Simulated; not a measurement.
# Ir4Sb4Se4, r2SCAN: a self-consistent calculation at fixed positions

Program: an electronic-structure code (development build), plane waves with its own PAW datasets. The cell is a known structure type with other elements put in, at an estimated volume. It was generated, and needn't be a real material.

## Input

Lengths are in Å, energies in eV and positions fractional. Keys for the starting density, mixing and convergence are left out.

```yaml
crystal:
  lattice:
    - [6.11111225, 0.0, 0.0]
    - [0.0, 6.11111225, 0.0]
    - [0.0, 0.0, 6.11111225]
  atoms:
    - { symbol: Ir, position: [0.9933, 0.2612, 0.0022] }
    - { symbol: Ir, position: [0.0067, 0.7388, 0.5022] }
    - { symbol: Ir, position: [0.5067, 0.2612, 0.5022] }
    - { symbol: Ir, position: [0.4933, 0.7388, 0.0022] }
    - { symbol: Sb, position: [0.3776, 0.6276, 0.3776] }
    - { symbol: Sb, position: [0.6224, 0.3724, 0.8776] }
    - { symbol: Sb, position: [0.1224, 0.6276, 0.8776] }
    - { symbol: Sb, position: [0.8776, 0.3724, 0.3776] }
    - { symbol: Se, position: [0.6224, 0.8724, 0.6224] }
    - { symbol: Se, position: [0.3776, 0.1276, 0.1224] }
    - { symbol: Se, position: [0.8776, 0.8724, 0.1224] }
    - { symbol: Se, position: [0.1224, 0.1276, 0.6224] }
kpoints:
  mp_grid: { grid: [3, 3, 3], shift: [0.0, 0.0, 0.0] }
magnetization:
  spin_polarized: false
scf:
  occupations: { method: fermi_dirac }
  lower_state_search: "off"
hamiltonian:
  pseudopotentials: { kind: paw }
  xc: r2scan
basis:
  ecutwfc: 500
```

## Result

- Free energy: -95709.3330 eV per cell, -7975.7777 eV per atom (its zero depends on the PAW datasets)
- Energy extrapolated to zero smearing: -95709.3320 eV per cell
- Valence electrons: 192
- k-points at the start of the run: 8
- Spin: not polarised

Electrons near each atom are the smooth valence density's integral over a sphere (radii in Å: Ir 1.40, Sb 1.40, Se 1.40). The spheres may overlap, only waves up to 11 Å⁻¹ are summed, and the values aren't ionic charges.

| Atom | Electrons |
|---|---|
| Ir 1 | 16.36 |
| Ir 2 | 16.36 |
| Ir 3 | 16.36 |
| Ir 4 | 16.36 |
| Sb 5 | 13.48 |
| Sb 6 | 13.48 |
| Sb 7 | 13.48 |
| Sb 8 | 13.48 |
| Se 9 | 15.20 |
| Se 10 | 15.20 |
| Se 11 | 15.20 |
| Se 12 | 15.20 |

Long-wave Fourier components of the smooth valence density, as the integral over the cell of the density times exp(-iG·r), in electrons:

| h k l | d, Å | Re | Im |
|---|---|---|---|
| 0 1 0 | 6.111 | -0.12 | 0.00 |
| 1 1 0 | 4.321 | -1.24 | 0.00 |
| 1 -1 0 | 4.321 | 1.24 | 0.00 |
| 1 1 1 | 3.528 | 2.10 | -13.3 |
| 1 1 -1 | 3.528 | -2.10 | -13.3 |
| 1 -1 1 | 3.528 | -2.10 | 13.3 |
| 1 -1 -1 | 3.528 | 2.10 | 13.3 |
| 0 0 2 | 3.056 | 43.5 | -9.25 |
| 0 2 0 | 3.056 | -43.0 | 0.00 |
| 2 0 0 | 3.056 | 43.3 | 0.00 |
| 0 1 2 | 2.733 | -2.67 | -50.9 |
| 0 1 -2 | 2.733 | -2.67 | 50.9 |
| 1 2 0 | 2.733 | -51.3 | 0.00 |
| 1 -2 0 | 2.733 | 51.3 | 0.00 |

This state isn't known to be the ground state.
